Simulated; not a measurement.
# Pb8Sm2La2, PBE: a self-consistent calculation at fixed positions

Program: an electronic-structure code (development build), plane waves with its own PAW datasets. The cell is a known structure type with other elements put in, then strained and with its atoms displaced. It was generated, and needn't be a real material.

## Input

Lengths are in Å, energies in eV and positions fractional. Keys for the starting density, mixing and convergence are left out.

```yaml
crystal:
  lattice:
    - [-1.580037, -0.077678, 7.884767]
    - [6.840767, 0.020104, -0.058598]
    - [2.650389, 6.7959, 3.848928]
  atoms:
    - { symbol: Pb, position: [0.85892, 0.655895, 0.85792] }
    - { symbol: Pb, position: [0.270536, 0.958876, 0.920613] }
    - { symbol: Pb, position: [0.120466, 0.343073, 0.132671] }
    - { symbol: Pb, position: [0.70371, 0.051741, 0.118833] }
    - { symbol: Sm, position: [0.831006, 0.566223, 0.28512] }
    - { symbol: Sm, position: [0.144765, 0.353178, 0.733646] }
    - { symbol: La, position: [0.522107, 0.736447, 0.983156] }
    - { symbol: La, position: [0.476855, 0.247225, 0.025937] }
    - { symbol: Pb, position: [0.420796, 0.330794, 0.370991] }
    - { symbol: Pb, position: [0.17895, 0.787735, 0.339544] }
    - { symbol: Pb, position: [0.570557, 0.671481, 0.652721] }
    - { symbol: Pb, position: [0.797686, 0.225823, 0.595829] }
kpoints:
  mp_grid: { grid: [3, 3, 3], shift: [0.5, 0.5, 0.0] }
magnetization:
  spin_polarized: false
scf:
  occupations: { method: fermi_dirac }
  lower_state_search: "off"
hamiltonian:
  pseudopotentials: { kind: paw }
  xc: pbe
basis:
  ecutwfc: 420
```

## Result

- Free energy: -124227.3850 eV per cell, -10352.2821 eV per atom (its zero depends on the PAW datasets)
- Energy extrapolated to zero smearing: -124226.4981 eV per cell
- Valence electrons: 166
- k-points at the start of the run: 14
- Spin: not polarised

Electrons near each atom are the smooth valence density's integral over a sphere (radii in Å: Pb 1.40, Sm 1.40, La 1.40). The spheres may overlap, only waves up to 11 Å⁻¹ are summed, and the values aren't ionic charges.

| Atom | Electrons |
|---|---|
| Pb 1 | 12.14 |
| Pb 2 | 12.22 |
| Pb 3 | 12.13 |
| Pb 4 | 12.16 |
| Sm 5 | 13.84 |
| Sm 6 | 13.71 |
| La 7 | 8.64 |
| La 8 | 8.68 |
| Pb 9 | 12.17 |
| Pb 10 | 12.11 |
| Pb 11 | 12.15 |
| Pb 12 | 12.11 |

Long-wave Fourier components of the smooth valence density, as its integral over the cell times exp(-iG·r), in electrons:

| h k l | d, Å | Re | Im |
|---|---|---|---|
| 1 0 0 | 6.873 | -3.72 | 1.85 |
| 0 0 1 | 6.824 | 16.5 | -4.50 |
| 1 0 1 | 6.763 | -6.79 | -6.28 |
| 0 1 1 | 6.016 | 11.8 | 3.65 |
| 0 1 0 | 6.007 | -18.0 | -6.18 |
| 1 -1 0 | 5.710 | -0.96 | -3.13 |
| 1 1 1 | 4.651 | -1.09 | -7.10 |
| 1 -1 -1 | 4.412 | 14.5 | -9.38 |
| 1 -1 1 | 4.346 | -16.9 | 9.05 |
| 1 0 -1 | 3.971 | -0.59 | -4.51 |
| 2 0 1 | 3.935 | 4.09 | -1.46 |
| 1 0 2 | 3.907 | -1.13 | 3.28 |
| 1 1 0 | 3.861 | -18.4 | -7.29 |
| 1 1 2 | 3.826 | 18.4 | 1.48 |

This state isn't known to be the ground state.
